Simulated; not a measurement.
# Tl2Ba3Cl2F5, r2SCAN: a self-consistent calculation at fixed positions

Program: an electronic-structure code (development build), plane waves with its own PAW datasets. The cell is a known structure type with other elements put in, then strained and with its atoms displaced. It was generated, and needn't be a real material.

## Input

Lengths are in Å, energies in eV and positions fractional. Keys for the starting density, mixing and convergence are left out.

```yaml
crystal:
  lattice:
    - [0.103327, 4.602723, 0.049574]
    - [4.473728, 0.103327, -0.074899]
    - [2.506919, 2.208476, -12.902909]
  atoms:
    - { symbol: Tl, position: [0.561697, 0.551654, 0.842253] }
    - { symbol: Tl, position: [0.432259, 0.452232, 0.162438] }
    - { symbol: Ba, position: [0.977204, 0.989685, 0.997656] }
    - { symbol: Ba, position: [0.192526, 0.199275, 0.673201] }
    - { symbol: Ba, position: [0.806279, 0.865688, 0.339399] }
    - { symbol: Cl, position: [0.698561, 0.691618, 0.573989] }
    - { symbol: Cl, position: [0.259491, 0.306554, 0.418362] }
    - { symbol: F, position: [0.527906, 0.537257, 0.982059] }
    - { symbol: F, position: [0.615704, 0.090976, 0.817317] }
    - { symbol: F, position: [0.098539, 0.59409, 0.817626] }
    - { symbol: F, position: [0.378405, 0.889937, 0.182044] }
    - { symbol: F, position: [0.897551, 0.410189, 0.180209] }
kpoints:
  mp_grid: { grid: [4, 4, 2], shift: [0.5, 0.0, 0.0] }
magnetization:
  spin_polarized: false
scf:
  occupations: { method: fermi_dirac }
  lower_state_search: "off"
hamiltonian:
  pseudopotentials: { kind: paw }
  xc: r2scan
basis:
  ecutwfc: 500
```

## Result

- Free energy: -47038.1933 eV per cell, -3919.8494 eV per atom (its zero depends on the PAW datasets)
- Energy extrapolated to zero smearing: -47038.1303 eV per cell
- Valence electrons: 105
- k-points at the start of the run: 16
- Spin: not polarised

Electrons near each atom are the smooth valence density's integral over a sphere (radii in Å: Tl 1.40, Ba 1.40, Cl 1.28, F 0.96). The spheres may overlap, only waves up to 11 Å⁻¹ are summed, and the values aren't ionic charges.

| Atom | Electrons |
|---|---|
| Tl 1 | 11.91 |
| Tl 2 | 11.55 |
| Ba 3 | 7.34 |
| Ba 4 | 7.29 |
| Ba 5 | 7.31 |
| Cl 6 | 6.24 |
| Cl 7 | 6.22 |
| F 8 | 6.88 |
| F 9 | 6.76 |
| F 10 | 6.74 |
| F 11 | 6.77 |
| F 12 | 6.74 |

Long-wave Fourier components of the smooth valence density, as its integral over the cell times exp(-iG·r), in electrons:

| h k l | d, Å | Re | Im |
|---|---|---|---|
| 0 0 1 | 12.882 | 19.8 | 0.85 |
| 0 0 2 | 6.441 | -13.8 | 2.75 |
| 1 0 0 | 4.545 | -15.2 | 1.36 |
| 1 0 1 | 4.509 | -12.8 | 0.38 |
| 0 1 1 | 4.428 | -10.8 | 0.81 |
| 0 1 0 | 4.377 | -17.1 | 1.60 |
| 0 0 3 | 4.294 | -21.3 | 1.25 |
| 1 0 -1 | 4.093 | -6.16 | 2.63 |
| 0 1 2 | 4.021 | -2.52 | 3.61 |
| 1 0 2 | 4.015 | -5.00 | 2.56 |
| 0 1 -1 | 3.909 | -8.36 | 3.66 |
| 1 0 -2 | 3.471 | 8.94 | 3.24 |
| 0 1 3 | 3.435 | 9.47 | -3.35 |
| 1 0 3 | 3.392 | 6.61 | -2.44 |

This state isn't known to be the ground state.
